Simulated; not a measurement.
# Te2LiRu, PBE: a self-consistent calculation at fixed positions

Program: an electronic-structure code (development build), plane waves with its own PAW datasets. The cell is a known structure type with other elements put in, then strained and with its atoms displaced. It was generated, and needn't be a real material.

## Input

Lengths are in Å, energies in eV and positions fractional. Keys for the starting density, mixing and convergence are left out.

```yaml
crystal:
  lattice:
    - [-0.023635, 3.415113, 3.461454]
    - [3.516231, -0.049134, 3.486953]
    - [3.540267, 3.464649, -0.07317]
  atoms:
    - { symbol: Te, position: [0.242722, 0.27053, 0.237346] }
    - { symbol: Te, position: [0.751987, 0.748934, 0.736899] }
    - { symbol: Li, position: [0.007802, 0.0041, 0.992349] }
    - { symbol: Ru, position: [0.498758, 0.478969, 0.538111] }
kpoints:
  mp_grid: { grid: [5, 5, 5], shift: [0.5, 0.5, 0.0] }
magnetization:
  spin_polarized: false
scf:
  occupations: { method: fermi_dirac }
  lower_state_search: "off"
hamiltonian:
  pseudopotentials: { kind: paw }
  xc: pbe
basis:
  ecutwfc: 420
```

## Result

- Free energy: -20043.5093 eV per cell, -5010.8773 eV per atom (its zero depends on the PAW datasets)
- Energy extrapolated to zero smearing: -20043.4677 eV per cell
- Valence electrons: 51
- k-points at the start of the run: 63
- Spin: not polarised

Electrons near each atom are the smooth valence density's integral over a sphere (radii in Å: Te 1.40, Li 1.40, Ru 1.40). The spheres may overlap, only waves up to 11 Å⁻¹ are summed, and the values aren't ionic charges.

| Atom | Electrons |
|---|---|
| Te 1 | 14.02 |
| Te 2 | 14.03 |
| Li 3 | 2.57 |
| Ru 4 | 14.81 |

Long-wave Fourier components of the smooth valence density, as its integral over the cell times exp(-iG·r), in electrons:

| h k l | d, Å | Re | Im |
|---|---|---|---|
| 0 0 1 | 4.103 | -9.65 | 2.98 |
| 0 1 0 | 4.067 | -11.4 | -1.55 |
| 1 0 0 | 4.026 | -9.19 | -0.19 |
| 1 1 1 | 3.990 | -8.83 | 1.17 |
| 0 1 1 | 3.540 | -8.30 | -1.57 |
| 1 1 0 | 3.510 | -8.32 | 2.33 |
| 1 0 1 | 3.463 | -8.37 | -4.56 |
| 1 0 -1 | 2.509 | 25.0 | 0.82 |
| 0 1 -1 | 2.501 | 24.5 | 0.61 |
| 1 -1 0 | 2.476 | 24.8 | 0.16 |
| 1 2 1 | 2.476 | 24.8 | -0.21 |
| 1 1 2 | 2.475 | 24.4 | -0.82 |
| 2 1 1 | 2.431 | 24.4 | -0.04 |
| 0 1 2 | 2.142 | -3.58 | 2.43 |

This state isn't known to be the ground state.
